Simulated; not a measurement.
# Lu4B4Ag4, PBEsol: a self-consistent calculation at fixed positions

Program: an electronic-structure code (development build), plane waves with its own PAW datasets. The cell is a known structure type with other elements put in, at an estimated volume. It was generated, and needn't be a real material.

## Input

Lengths are in Å, energies in eV and positions fractional. Keys for the starting density, mixing and convergence are left out.

```yaml
crystal:
  lattice:
    - [6.782674, 0.0, 0.0]
    - [0.0, 3.940316, 0.0]
    - [0.0, 0.0, 7.796097]
  atoms:
    - { symbol: Lu, position: [0.02488, 0.25, 0.67835] }
    - { symbol: Lu, position: [0.47512, 0.75, 0.17835] }
    - { symbol: Lu, position: [0.52488, 0.25, 0.82165] }
    - { symbol: Lu, position: [0.97512, 0.75, 0.32165] }
    - { symbol: B, position: [0.2742, 0.25, 0.3765] }
    - { symbol: B, position: [0.2258, 0.75, 0.8765] }
    - { symbol: B, position: [0.7742, 0.25, 0.1235] }
    - { symbol: B, position: [0.7258, 0.75, 0.6235] }
    - { symbol: Ag, position: [0.1378, 0.25, 0.0572] }
    - { symbol: Ag, position: [0.3622, 0.75, 0.5572] }
    - { symbol: Ag, position: [0.6378, 0.25, 0.4428] }
    - { symbol: Ag, position: [0.8622, 0.75, 0.9428] }
kpoints:
  mp_grid: { grid: [3, 5, 3], shift: [0.0, 0.0, 0.5] }
magnetization:
  spin_polarized: false
scf:
  occupations: { method: gaussian, width: 0.0716 }
  lower_state_search: "off"
hamiltonian:
  pseudopotentials: { kind: paw }
  xc: pbesol
basis:
  ecutwfc: 420
```

## Result

- Free energy: -89144.8860 eV per cell, -7428.7405 eV per atom (its zero depends on the PAW datasets)
- Energy extrapolated to zero smearing: -89144.8744 eV per cell
- Valence electrons: 188
- k-points at the start of the run: 12
- Spin: not polarised

Electrons near each atom are the smooth valence density's integral over a sphere (radii in Å: Lu 1.40, B 1.15, Ag 1.40). The spheres may overlap, only waves up to 11 Å⁻¹ are summed, and the values aren't ionic charges.

| Atom | Electrons |
|---|---|
| Lu 1 | 22.82 |
| Lu 2 | 22.82 |
| Lu 3 | 22.82 |
| Lu 4 | 22.82 |
| B 5 | 2.42 |
| B 6 | 2.42 |
| B 7 | 2.42 |
| B 8 | 2.42 |
| Ag 9 | 18.21 |
| Ag 10 | 18.21 |
| Ag 11 | 18.21 |
| Ag 12 | 18.21 |

Long-wave Fourier components of the smooth valence density, as its integral over the cell times exp(-iG·r), in electrons:

| h k l | d, Å | Re | Im |
|---|---|---|---|
| 1 0 1 | 5.117 | 3.66 | 0.00 |
| 1 0 -1 | 5.117 | 3.66 | 0.00 |
| 0 0 2 | 3.898 | -4.10 | 0.00 |
| 0 1 1 | 3.517 | 42.6 | 0.00 |
| 0 1 -1 | 3.517 | -42.6 | 0.00 |
| 2 0 0 | 3.391 | 54.8 | 0.00 |
| 1 0 2 | 3.380 | -29.8 | 0.00 |
| 1 0 -2 | 3.380 | 29.8 | 0.00 |
| 1 1 1 | 3.122 | -28.2 | 0.00 |
| 1 1 -1 | 3.122 | -28.2 | 0.00 |
| 1 -1 1 | 3.122 | 28.2 | 0.00 |
| 1 -1 -1 | 3.122 | 28.2 | 0.00 |
| 2 0 1 | 3.110 | 2.67 | 0.00 |
| 2 0 -1 | 3.110 | -2.67 | 0.00 |

This state isn't known to be the ground state.
